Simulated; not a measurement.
# Bi2EuLuO4, LDA: a self-consistent calculation at fixed positions

Program: an electronic-structure code (development build), plane waves with its own PAW datasets. The cell is a known structure type with other elements put in, then strained and with its atoms displaced. It was generated, and needn't be a real material.

## Input

Lengths are in Å, energies in eV and positions fractional. Keys for the starting density, mixing and convergence are left out.

```yaml
crystal:
  lattice:
    - [3.788796, -0.002128, 0.000416]
    - [-0.002128, 3.787696, -0.000936]
    - [0.001013, -0.00228, 9.230594]
  atoms:
    - { symbol: Bi, position: [0.539692, 0.466008, 0.743192] }
    - { symbol: Bi, position: [0.510835, 0.458038, 0.277805] }
    - { symbol: Eu, position: [0.067001, 0.011297, 0.988491] }
    - { symbol: Lu, position: [0.025843, 0.930671, 0.477191] }
    - { symbol: O, position: [0.518351, 0.073392, 0.849271] }
    - { symbol: O, position: [0.914059, 0.455229, 0.854558] }
    - { symbol: O, position: [0.501624, 0.948355, 0.174656] }
    - { symbol: O, position: [0.082132, 0.449607, 0.160473] }
kpoints:
  mp_grid: { grid: [5, 5, 2], shift: [0.5, 0.5, 0.0] }
magnetization:
  spin_polarized: false
scf:
  occupations: { method: gaussian, width: 0.144 }
  lower_state_search: "off"
hamiltonian:
  pseudopotentials: { kind: paw }
  xc: lda
basis:
  ecutwfc: 420
```

## Result

- Free energy: -49441.4980 eV per cell, -6180.1872 eV per atom (its zero depends on the PAW datasets)
- Energy extrapolated to zero smearing: -49441.2888 eV per cell
- Valence electrons: 96
- k-points at the start of the run: 26
- Spin: not polarised

Electrons near each atom are the smooth valence density's integral over a sphere (radii in Å: Bi 1.40, Eu 1.40, Lu 1.40, O 0.95). The spheres may overlap, only waves up to 11 Å⁻¹ are summed, and the values aren't ionic charges.

| Atom | Electrons |
|---|---|
| Bi 1 | 14.00 |
| Bi 2 | 13.24 |
| Eu 3 | 15.01 |
| Lu 4 | 22.83 |
| O 5 | 5.94 |
| O 6 | 5.96 |
| O 7 | 5.69 |
| O 8 | 5.73 |

Long-wave Fourier components of the smooth valence density, as its integral over the cell times exp(-iG·r), in electrons:

| h k l | d, Å | Re | Im |
|---|---|---|---|
| 0 0 1 | 9.231 | 1.97 | -2.84 |
| 0 0 2 | 4.615 | 2.95 | 11.6 |
| 1 0 0 | 3.789 | 9.17 | -4.07 |
| 0 1 0 | 3.788 | 9.74 | -0.86 |
| 1 0 1 | 3.505 | -12.4 | -2.82 |
| 0 1 -1 | 3.505 | -8.01 | -7.96 |
| 1 0 -1 | 3.505 | -0.17 | 0.56 |
| 0 1 1 | 3.503 | -0.71 | -12.4 |
| 0 0 3 | 3.077 | -18.7 | -2.95 |
| 1 0 2 | 2.929 | 37.2 | -4.97 |
| 0 1 -2 | 2.929 | 36.0 | 6.45 |
| 1 0 -2 | 2.928 | 43.8 | -12.2 |
| 0 1 2 | 2.927 | 39.2 | 14.1 |
| 1 -1 0 | 2.680 | 19.2 | -15.2 |

This state isn't known to be the ground state.
